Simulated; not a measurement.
# SrSb2O6, a composed functional: a self-consistent calculation at fixed positions

Program: an electronic-structure code (development build), plane waves with its own PAW datasets. The cell matches entry 2009657 of the Crystallography Open Database, at 1.024 times its volume per atom.

## Input

Lengths are in Å, energies in eV and positions fractional. Keys for the starting density, mixing and convergence are left out.

```yaml
crystal:
  lattice:
    - [2.656783, 4.601681, 0.0]
    - [-2.656783, 4.601681, 0.0]
    - [0.0, 0.0, 5.407796]
  atoms:
    - { symbol: Sr, position: [0.0, 0.0, 0.0] }
    - { symbol: Sb, position: [0.33333, 0.33334, 0.5] }
    - { symbol: Sb, position: [0.66667, 0.66666, 0.5] }
    - { symbol: O, position: [0.3798, 0.6202, 0.3035] }
    - { symbol: O, position: [0.0, 0.3798, 0.3035] }
    - { symbol: O, position: [0.6202, 0.0, 0.3035] }
    - { symbol: O, position: [0.0, 0.6202, 0.6965] }
    - { symbol: O, position: [0.6202, 0.3798, 0.6965] }
    - { symbol: O, position: [0.3798, 0.0, 0.6965] }
kpoints:
  mp_grid: { grid: [4, 4, 4], shift: [0.0, 0.0, 0.0] }
magnetization:
  spin_polarized: false
scf:
  occupations: { method: gaussian, width: 0.0177 }
  lower_state_search: "off"
hamiltonian:
  pseudopotentials: { kind: paw }
  xc: { exchange: b88, correlation: none }
basis:
  ecutwfc: 420
```

## Result

- Free energy: -19732.7784 eV per cell, -2192.5309 eV per atom (its zero depends on the PAW datasets)
- Energy extrapolated to zero smearing: -19732.7784 eV per cell
- Valence electrons: 76
- k-points at the start of the run: 13
- Spin: not polarised

Electrons near each atom are the smooth valence density's integral over a sphere (radii in Å: Sr 1.40, Sb 1.40, O 0.95). The spheres may overlap, only waves up to 11 Å⁻¹ are summed, and the values aren't ionic charges.

| Atom | Electrons |
|---|---|
| Sr 1 | 7.96 |
| Sb 2 | 14.08 |
| Sb 3 | 14.08 |
| O 4 | 5.80 |
| O 5 | 5.80 |
| O 6 | 5.80 |
| O 7 | 5.80 |
| O 8 | 5.80 |
| O 9 | 5.80 |

Long-wave Fourier components of the smooth valence density, as its integral over the cell times exp(-iG·r), in electrons:

| h k l | d, Å | Re | Im |
|---|---|---|---|
| 0 0 1 | 5.408 | -27.7 | 0.00 |
| 0 1 0 | 4.602 | -9.42 | 0.00 |
| 1 0 0 | 4.602 | -9.42 | 0.00 |
| 1 1 0 | 4.602 | -9.42 | 0.00 |
| 0 1 1 | 3.505 | 16.6 | 0.00 |
| 0 1 -1 | 3.505 | 16.6 | 0.00 |
| 1 0 1 | 3.505 | 16.6 | 0.00 |
| 1 0 -1 | 3.505 | 16.6 | 0.00 |
| 1 1 1 | 3.505 | 16.6 | 0.00 |
| 1 1 -1 | 3.505 | 16.6 | 0.00 |
| 0 0 2 | 2.704 | 0.45 | 0.00 |
| 1 2 0 | 2.657 | 8.09 | 0.00 |
| 1 -1 0 | 2.657 | 8.09 | 0.00 |
| 2 1 0 | 2.657 | 8.09 | 0.00 |

This state isn't known to be the ground state.
